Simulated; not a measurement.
# N8C4Pb4, PBE: a self-consistent calculation at fixed positions

Program: an electronic-structure code (development build), plane waves with its own PAW datasets. The cell matches entry 2310547 of the Crystallography Open Database, at 1.043 times its volume per atom.

## Input

Lengths are in Å, energies in eV and positions fractional. Keys for the starting density, mixing and convergence are left out.

```yaml
crystal:
  lattice:
    - [5.630704, 0.0, 0.0]
    - [0.0, 11.896167, 0.0]
    - [0.0, 0.0, 3.921111]
  atoms:
    - { symbol: "N", position: [0.43, 0.144, 0.475] }
    - { symbol: "N", position: [0.57, 0.856, 0.975] }
    - { symbol: "N", position: [0.07, 0.644, 0.975] }
    - { symbol: "N", position: [0.93, 0.356, 0.475] }
    - { symbol: C, position: [0.62, 0.102, 0.46] }
    - { symbol: C, position: [0.38, 0.898, 0.96] }
    - { symbol: C, position: [0.88, 0.602, 0.96] }
    - { symbol: C, position: [0.12, 0.398, 0.46] }
    - { symbol: Pb, position: [0.1071, 0.1359, 0.0] }
    - { symbol: Pb, position: [0.8929, 0.8641, 0.5] }
    - { symbol: Pb, position: [0.3929, 0.6359, 0.5] }
    - { symbol: Pb, position: [0.6071, 0.3641, 0.0] }
    - { symbol: "N", position: [0.826, 0.059, 0.45] }
    - { symbol: "N", position: [0.174, 0.941, 0.95] }
    - { symbol: "N", position: [0.674, 0.559, 0.95] }
    - { symbol: "N", position: [0.326, 0.441, 0.45] }
kpoints:
  mp_grid: { grid: [3, 2, 5], shift: [0.5, 0.5, 0.5] }
magnetization:
  spin_polarized: false
scf:
  occupations: { method: fermi_dirac }
  lower_state_search: "off"
hamiltonian:
  pseudopotentials: { kind: paw }
  xc: pbe
basis:
  ecutwfc: 420
```

## Result

- Free energy: -51698.9416 eV per cell, -3231.1838 eV per atom (its zero depends on the PAW datasets)
- Energy extrapolated to zero smearing: -51698.9416 eV per cell
- Valence electrons: 112
- k-points at the start of the run: 6
- Spin: not polarised

Electrons near each atom are the smooth valence density's integral over a sphere (radii in Å: N 1.02, C 1.06, Pb 1.40). The spheres may overlap, only waves up to 11 Å⁻¹ are summed, and the values aren't ionic charges.

| Atom | Electrons |
|---|---|
| N 1 | 5.35 |
| N 2 | 5.35 |
| N 3 | 5.35 |
| N 4 | 5.35 |
| C 5 | 5.28 |
| C 6 | 5.28 |
| C 7 | 5.28 |
| C 8 | 5.28 |
| Pb 9 | 11.84 |
| Pb 10 | 11.84 |
| Pb 11 | 11.84 |
| Pb 12 | 11.84 |
| N 13 | 5.24 |
| N 14 | 5.24 |
| N 15 | 5.24 |
| N 16 | 5.24 |

Long-wave Fourier components of the smooth valence density, as its integral over the cell times exp(-iG·r), in electrons:

| h k l | d, Å | Re | Im |
|---|---|---|---|
| 0 2 0 | 5.948 | 6.70 | 0.00 |
| 1 1 0 | 5.089 | 12.5 | 0.00 |
| 1 -1 0 | 5.089 | 12.5 | 0.00 |
| 1 2 0 | 4.089 | -13.3 | 0.00 |
| 1 -2 0 | 4.089 | 13.3 | 0.00 |
| 0 1 1 | 3.724 | -5.23 | -3.09 |
| 0 1 -1 | 3.724 | 5.23 | -3.09 |
| 1 3 0 | 3.242 | -3.68 | 0.00 |
| 1 -3 0 | 3.242 | -3.68 | 0.00 |
| 1 1 1 | 3.106 | 4.31 | -24.8 |
| 1 1 -1 | 3.106 | -4.31 | -24.8 |
| 1 -1 1 | 3.106 | 4.31 | -24.8 |
| 1 -1 -1 | 3.106 | -4.31 | -24.8 |
| 0 4 0 | 2.974 | -46.3 | 0.00 |

This state isn't known to be the ground state.
